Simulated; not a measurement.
# Pd3Ge3Dy3, r2SCAN: a self-consistent calculation at fixed positions

Program: an electronic-structure code (development build), plane waves with its own PAW datasets. The cell is a known structure type with other elements put in, at an estimated volume. It was generated, and needn't be a real material.

## Input

Lengths are in Å, energies in eV and positions fractional. Keys for the starting density, mixing and convergence are left out.

```yaml
crystal:
  lattice:
    - [7.197037, 0.0, 0.0]
    - [-3.598518, 6.23282, 0.0]
    - [0.0, 0.0, 3.477325]
  atoms:
    - { symbol: Pd, position: [0.0, 0.0, 0.5] }
    - { symbol: Pd, position: [0.3333, 0.6667, 0.0] }
    - { symbol: Pd, position: [0.6667, 0.3333, 0.0] }
    - { symbol: Ge, position: [0.245, 0.0, 0.0] }
    - { symbol: Ge, position: [0.755, 0.755, 0.0] }
    - { symbol: Ge, position: [0.0, 0.245, 0.0] }
    - { symbol: Dy, position: [0.585, 0.0, 0.5] }
    - { symbol: Dy, position: [0.415, 0.415, 0.5] }
    - { symbol: Dy, position: [0.0, 0.585, 0.5] }
kpoints:
  mp_grid: { grid: [3, 3, 5], shift: [0.0, 0.0, 0.5] }
magnetization:
  spin_polarized: false
scf:
  occupations: { method: fermi_dirac }
hamiltonian:
  pseudopotentials: { kind: paw }
  xc: r2scan
basis:
  ecutwfc: 500
```

## Result

- Free energy: -65713.0245 eV per cell, -7301.4472 eV per atom (its zero depends on the PAW datasets)
- Energy extrapolated to zero smearing: -65712.5758 eV per cell
- Valence electrons: 156
- k-points at the start of the run: 23 (the crystal's symmetry wasn't imposed)
- Spin: not polarised

Electrons near each atom are the smooth valence density's integral over a sphere (radii in Å: Pd 1.40, Ge 1.40, Dy 1.40). The spheres may overlap, only waves up to 11 Å⁻¹ are summed, and the values aren't ionic charges.

| Atom | Electrons |
|---|---|
| Pd 1 | 17.81 |
| Pd 2 | 17.59 |
| Pd 3 | 17.60 |
| Ge 4 | 13.21 |
| Ge 5 | 13.20 |
| Ge 6 | 13.21 |
| Dy 7 | 18.06 |
| Dy 8 | 18.06 |
| Dy 9 | 18.06 |

Long-wave Fourier components of the smooth valence density, as the integral over the cell of the density times exp(-iG·r), in electrons:

| h k l | d, Å | Re | Im |
|---|---|---|---|
| 0 1 0 | 6.233 | 0.74 | -0.01 |
| 1 0 0 | 6.233 | 0.74 | -0.01 |
| 1 -1 0 | 6.233 | 0.72 | 0.01 |
| 1 1 0 | 3.599 | 12.1 | 6.25 |
| 1 -2 0 | 3.599 | 12.1 | 6.25 |
| 2 -1 0 | 3.599 | 12.1 | -6.25 |
| 0 0 1 | 3.477 | 2.75 | 0.00 |
| 0 2 0 | 3.116 | 15.5 | 0.01 |
| 2 0 0 | 3.116 | 15.5 | 0.00 |
| 2 -2 0 | 3.116 | 15.5 | 0.00 |
| 0 1 1 | 3.037 | -4.09 | 0.00 |
| 0 1 -1 | 3.037 | -4.09 | 0.00 |
| 1 0 1 | 3.037 | -4.09 | 0.00 |
| 1 0 -1 | 3.037 | -4.09 | 0.00 |

This state isn't known to be the ground state. Spin polarisation was switched off, and a magnetic state may lie much lower.
